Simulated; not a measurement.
# Tl2Os4S6, r2SCAN: a self-consistent calculation at fixed positions

Program: an electronic-structure code (development build), plane waves with its own PAW datasets. The cell is a known structure type with other elements put in, at an estimated volume. It was generated, and needn't be a real material.

## Input

Lengths are in Å, energies in eV and positions fractional. Keys for the starting density, mixing and convergence are left out.

```yaml
crystal:
  lattice:
    - [4.60532, 5.452561, 0.0]
    - [4.60532, -5.452561, 0.0]
    - [0.0, 0.0, -5.488053]
  atoms:
    - { symbol: Tl, position: [0.6609, 0.3391, 0.75] }
    - { symbol: Tl, position: [0.3391, 0.6609, 0.25] }
    - { symbol: Os, position: [0.8518, 0.8518, 0.0] }
    - { symbol: Os, position: [0.1482, 0.1482, 0.5] }
    - { symbol: Os, position: [0.1482, 0.1482, 0.0] }
    - { symbol: Os, position: [0.8518, 0.8518, 0.5] }
    - { symbol: S, position: [0.1212, 0.8788, 0.75] }
    - { symbol: S, position: [0.8788, 0.1212, 0.25] }
    - { symbol: S, position: [0.6018, 0.8364, 0.75] }
    - { symbol: S, position: [0.3982, 0.1636, 0.25] }
    - { symbol: S, position: [0.8364, 0.6018, 0.25] }
    - { symbol: S, position: [0.1636, 0.3982, 0.75] }
kpoints:
  mp_grid: { grid: [3, 3, 4], shift: [0.5, 0.5, 0.5] }
magnetization:
  spin_polarized: false
scf:
  occupations: { method: gaussian, width: 0.1019 }
  lower_state_search: "off"
hamiltonian:
  pseudopotentials: { kind: paw }
  xc: r2scan
basis:
  ecutwfc: 500
```

## Result

- Free energy: -73943.9399 eV per cell, -6161.9950 eV per atom (its zero depends on the PAW datasets)
- Energy extrapolated to zero smearing: -73943.9384 eV per cell
- Valence electrons: 126
- k-points at the start of the run: 8
- Spin: not polarised

Electrons near each atom are the smooth valence density's integral over a sphere (radii in Å: Tl 1.40, Os 1.40, S 1.32). The spheres may overlap, only waves up to 11 Å⁻¹ are summed, and the values aren't ionic charges.

| Atom | Electrons |
|---|---|
| Tl 1 | 11.10 |
| Tl 2 | 11.10 |
| Os 3 | 15.28 |
| Os 4 | 15.28 |
| Os 5 | 15.28 |
| Os 6 | 15.28 |
| S 7 | 5.73 |
| S 8 | 5.73 |
| S 9 | 5.57 |
| S 10 | 5.57 |
| S 11 | 5.57 |
| S 12 | 5.57 |

Long-wave Fourier components of the smooth valence density, as its integral over the cell times exp(-iG·r), in electrons:

| h k l | d, Å | Re | Im |
|---|---|---|---|
| 0 1 0 | 7.037 | 26.5 | 0.00 |
| 1 0 0 | 7.037 | 26.5 | 0.00 |
| 1 -1 0 | 5.453 | 46.2 | 0.00 |
| 1 1 0 | 4.605 | -2.52 | 0.00 |
| 0 1 1 | 4.327 | 8.07 | 0.00 |
| 0 1 -1 | 4.327 | -8.07 | 0.00 |
| 1 0 1 | 4.327 | -8.07 | 0.00 |
| 1 0 -1 | 4.327 | 8.07 | 0.00 |
| 1 -1 1 | 3.868 | 8.21 | 0.00 |
| 1 -1 -1 | 3.868 | -8.21 | 0.00 |
| 0 2 0 | 3.518 | -19.8 | 0.00 |
| 2 0 0 | 3.518 | -19.8 | 0.00 |
| 1 -2 0 | 3.381 | 36.9 | 0.00 |
| 2 -1 0 | 3.381 | 36.9 | 0.00 |

This state isn't known to be the ground state.
